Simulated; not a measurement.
# Al2Si2Na2, r2SCAN: a self-consistent calculation at fixed positions

Program: an electronic-structure code (development build), plane waves with its own PAW datasets. The cell matches entry 7221265 of the Crystallography Open Database, at 1.015 times its volume per atom.

## Input

Lengths are in Å, energies in eV and positions fractional. Keys for the starting density, mixing and convergence are left out.

```yaml
crystal:
  lattice:
    - [4.15607, 0.0, 0.0]
    - [0.0, 4.15607, 0.0]
    - [0.0, 0.0, 7.416599]
  atoms:
    - { symbol: Al, position: [0.75, 0.25, 0.0] }
    - { symbol: Al, position: [0.25, 0.75, 0.0] }
    - { symbol: Si, position: [0.25, 0.25, 0.223] }
    - { symbol: Si, position: [0.75, 0.75, 0.777] }
    - { symbol: Na, position: [0.25, 0.25, 0.622] }
    - { symbol: Na, position: [0.75, 0.75, 0.378] }
kpoints:
  mp_grid: { grid: [4, 4, 3], shift: [0.5, 0.5, 0.0] }
magnetization:
  spin_polarized: false
scf:
  occupations: { method: fermi_dirac, width: 0.047 }
  lower_state_search: "off"
hamiltonian:
  pseudopotentials: { kind: paw }
  xc: r2scan
basis:
  ecutwfc: 500
```

## Result

- Free energy: -5337.0087 eV per cell, -889.5014 eV per atom (its zero depends on the PAW datasets)
- Energy extrapolated to zero smearing: -5337.0087 eV per cell
- Valence electrons: 32
- k-points at the start of the run: 6
- Spin: not polarised

Electrons near each atom are the smooth valence density's integral over a sphere (radii in Å: Al 1.40, Si 1.40, Na 1.40). The spheres may overlap, only waves up to 11 Å⁻¹ are summed, and the values aren't ionic charges.

| Atom | Electrons |
|---|---|
| Al 1 | 2.02 |
| Al 2 | 2.02 |
| Si 3 | 3.25 |
| Si 4 | 3.25 |
| Na 5 | 8.26 |
| Na 6 | 8.26 |

Long-wave Fourier components of the smooth valence density, as its integral over the cell times exp(-iG·r), in electrons:

| h k l | d, Å | Re | Im |
|---|---|---|---|
| 0 0 1 | 7.417 | -6.32 | 0.00 |
| 0 0 2 | 3.708 | -1.02 | 0.00 |
| 0 1 1 | 3.626 | 6.42 | 0.00 |
| 0 1 -1 | 3.626 | -6.42 | 0.00 |
| 1 0 1 | 3.626 | 6.42 | 0.00 |
| 1 0 -1 | 3.626 | -6.42 | 0.00 |
| 1 1 0 | 2.939 | -14.4 | 0.00 |
| 1 -1 0 | 2.939 | 14.4 | 0.00 |
| 0 1 2 | 2.767 | -13.4 | 0.00 |
| 0 1 -2 | 2.767 | 13.4 | 0.00 |
| 1 0 2 | 2.767 | -13.4 | 0.00 |
| 1 0 -2 | 2.767 | 13.4 | 0.00 |
| 1 1 1 | 2.732 | 9.53 | 0.00 |
| 1 1 -1 | 2.732 | 9.53 | 0.00 |

This state isn't known to be the ground state.
